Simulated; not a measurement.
# Se2VRb, a composed functional: a self-consistent calculation at fixed positions

Program: an electronic-structure code (development build), plane waves with its own PAW datasets. The cell is a known structure type with other elements put in, then strained and with its atoms displaced. It was generated, and needn't be a real material.

## Input

Lengths are in Å, energies in eV and positions fractional. Keys for the starting density, mixing and convergence are left out.

```yaml
crystal:
  lattice:
    - [2.051529, 3.723549, 0.044711]
    - [-2.11778, 3.761799, 0.083484]
    - [-2.165384, 1.399705, 7.444503]
  atoms:
    - { symbol: Se, position: [0.223527, 0.56041, 0.700748] }
    - { symbol: Se, position: [0.759719, 0.468358, 0.29447] }
    - { symbol: V, position: [0.494221, 0.016749, 0.504599] }
    - { symbol: Rb, position: [0.997196, 0.999776, 0.989887] }
kpoints:
  mp_grid: { grid: [5, 5, 3], shift: [0.0, 0.5, 0.0] }
magnetization:
  spin_polarized: false
scf:
  occupations: { method: fermi_dirac }
  lower_state_search: "off"
hamiltonian:
  pseudopotentials: { kind: paw }
  xc: { exchange: r2scan, correlation: pbesol }
basis:
  ecutwfc: 500
```

## Result

- Free energy: -17175.8629 eV per cell, -4293.9657 eV per atom (its zero depends on the PAW datasets)
- Energy extrapolated to zero smearing: -17175.7648 eV per cell
- Valence electrons: 54
- k-points at the start of the run: 38
- Spin: not polarised

Electrons near each atom are the smooth valence density's integral over a sphere (radii in Å: Se 1.40, V 1.40, Rb 1.40). The spheres may overlap, only waves up to 11 Å⁻¹ are summed, and the values aren't ionic charges.

| Atom | Electrons |
|---|---|
| Se 1 | 15.02 |
| Se 2 | 14.98 |
| V 3 | 11.41 |
| Rb 4 | 7.51 |

Long-wave Fourier components of the smooth valence density, as its integral over the cell times exp(-iG·r), in electrons:

| h k l | d, Å | Re | Im |
|---|---|---|---|
| 0 0 1 | 7.399 | -12.8 | 0.68 |
| 0 0 2 | 3.700 | -6.05 | -0.49 |
| 1 1 0 | 3.668 | 0.25 | 0.59 |
| 0 1 1 | 3.639 | -3.85 | 1.55 |
| 1 1 1 | 3.583 | -9.92 | 0.07 |
| 1 0 0 | 3.568 | -1.29 | -0.10 |
| 0 1 0 | 3.449 | -8.88 | 1.12 |
| 1 0 -1 | 3.436 | -9.53 | -0.52 |
| 0 1 2 | 3.108 | 33.9 | -2.10 |
| 1 1 -1 | 3.053 | 32.2 | -1.56 |
| 1 0 1 | 3.030 | 32.6 | 1.77 |
| 1 1 2 | 2.911 | 4.55 | 1.54 |
| 1 0 -2 | 2.802 | 5.48 | -0.93 |
| 0 1 -1 | 2.783 | 7.32 | -0.83 |

This state isn't known to be the ground state.
